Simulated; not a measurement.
# Dy2Co4, PBE: a self-consistent calculation at fixed positions

Program: an electronic-structure code (development build), plane waves with its own PAW datasets. The cell matches entry 1540854 of the Crystallography Open Database, at 1.016 times its volume per atom.

## Input

Lengths are in Å, energies in eV and positions fractional. Keys for the starting density, mixing and convergence are left out.

```yaml
crystal:
  lattice:
    - [0.0, 3.61345341, 3.61345341]
    - [3.61345341, 0.0, 3.61345341]
    - [3.61345341, 3.61345341, 0.0]
  atoms:
    - { symbol: Dy, position: [0.0, 0.0, 0.0] }
    - { symbol: Dy, position: [0.25, 0.25, 0.25] }
    - { symbol: Co, position: [0.625, 0.625, 0.625] }
    - { symbol: Co, position: [0.125, 0.625, 0.625] }
    - { symbol: Co, position: [0.625, 0.625, 0.125] }
    - { symbol: Co, position: [0.625, 0.125, 0.625] }
kpoints:
  mp_grid: { grid: [4, 4, 4], shift: [0.0, 0.0, 0.0] }
magnetization:
  spin_polarized: true
scf:
  occupations: { method: fermi_dirac }
hamiltonian:
  pseudopotentials: { kind: paw }
  xc: pbe
basis:
  ecutwfc: 420
```

## Result

- Free energy: -41716.4530 eV per cell, -6952.7422 eV per atom (its zero depends on the PAW datasets)
- Energy extrapolated to zero smearing: -41716.2233 eV per cell
- Valence electrons: 108
- k-points at the start of the run: 36 (the crystal's symmetry wasn't imposed)
- Spin: collinear
- Total spin moment of the cell: about 13.7 μB

Electrons near each atom are the smooth valence density's integral over a sphere (radii in Å: Dy 1.40, Co 1.39). The spheres may overlap, only waves up to 11 Å⁻¹ are summed, and the values aren't ionic charges. The spin moments are the program's own, from other spheres that don't overlap.

| Atom | Electrons | Spin moment, μB |
|---|---|---|
| Dy 1 | 18.03 | 4.59 |
| Dy 2 | 18.03 | 4.59 |
| Co 3 | 16.76 | 1.26 |
| Co 4 | 16.76 | 1.26 |
| Co 5 | 16.76 | 1.26 |
| Co 6 | 16.76 | 1.26 |

Long-wave Fourier components of the smooth valence density, as its integral over the cell times exp(-iG·r), in electrons:

| h k l | d, Å | Re | Im |
|---|---|---|---|
| 0 0 1 | 4.173 | -5.11 | 5.11 |
| 0 1 0 | 4.173 | -5.12 | 5.12 |
| 1 0 0 | 4.173 | -5.12 | 5.12 |
| 1 1 1 | 4.173 | -5.12 | -5.12 |
| 0 1 -1 | 2.555 | 22.0 | 0.00 |
| 1 0 -1 | 2.555 | 22.0 | 0.00 |
| 1 1 2 | 2.555 | 22.0 | 0.00 |
| 1 -1 0 | 2.555 | 22.0 | 0.00 |
| 1 2 1 | 2.555 | 22.0 | 0.00 |
| 2 1 1 | 2.555 | 22.0 | 0.00 |
| 0 1 2 | 2.179 | 23.9 | 23.9 |
| 0 2 1 | 2.179 | 23.9 | 23.9 |
| 1 0 2 | 2.179 | 23.9 | 23.9 |
| 1 1 -1 | 2.179 | 23.9 | -23.9 |

This state isn't known to be the ground state. An open f shell has many self-consistent states, and a run often ends in a higher one.
